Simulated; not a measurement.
# Cu, revPBE: a self-consistent calculation at fixed positions

Program: an electronic-structure code (development build), plane waves with its own PAW datasets. The system is an isolated atom, molecule or cluster in a periodic box.

## Input

Lengths are in Å, energies in eV and positions fractional. Keys for the starting density, mixing and convergence are left out.

```yaml
crystal:
  lattice:
    - [11.866233, 0.0, 0.0]
    - [0.0, 8.843092, 0.0]
    - [0.0, 0.0, 9.915744]
  atoms:
    - { symbol: Cu, position: [0.992491, 0.118943, 0.967567] }
kpoints:
  mp_grid: { grid: [1, 1, 1], shift: [0.0, 0.0, 0.0] }
magnetization:
  spin_polarized: false
scf:
  occupations: { method: gaussian, width: 0.025 }
  lower_state_search: "off"
hamiltonian:
  pseudopotentials: { kind: paw }
  xc: revpbe
basis:
  ecutwfc: 420
```

## Result

- Free energy: -6625.5235 eV per cell, -6625.5235 eV per atom (its zero depends on the PAW datasets)
- Energy extrapolated to zero smearing: -6625.5164 eV per cell
- Valence electrons: 19
- k-points at the start of the run: 1
- Spin: not polarised

Electrons near each atom are the smooth valence density's integral over a sphere (radii in Å: Cu 1.40). The spheres may overlap, only waves up to 11 Å⁻¹ are summed, and the values aren't ionic charges.

| Atom | Electrons |
|---|---|
| Cu 1 | 17.91 |

Long-wave Fourier components of the smooth valence density, as its integral over the cell times exp(-iG·r), in electrons:

| h k l | d, Å | Re | Im |
|---|---|---|---|
| 1 0 0 | 11.866 | 18.6 | 0.88 |
| 0 0 1 | 9.916 | 18.0 | 3.73 |
| 0 1 0 | 8.843 | 13.4 | -12.4 |
| 1 0 1 | 7.609 | 17.5 | 4.49 |
| 1 0 -1 | 7.609 | 17.8 | -2.82 |
| 1 1 0 | 7.091 | 13.7 | -11.6 |
| 1 -1 0 | 7.091 | 12.6 | 12.8 |
| 0 1 1 | 6.600 | 15.2 | -9.20 |
| 0 1 -1 | 6.600 | 10.3 | -14.5 |
| 2 0 0 | 5.933 | 17.5 | 1.65 |
| 1 1 1 | 5.768 | 15.4 | -8.32 |
| 1 1 -1 | 5.768 | 10.8 | -13.7 |
| 1 -1 1 | 5.768 | 9.46 | 14.7 |
| 1 -1 -1 | 5.768 | 14.5 | 9.72 |

This state isn't known to be the ground state.
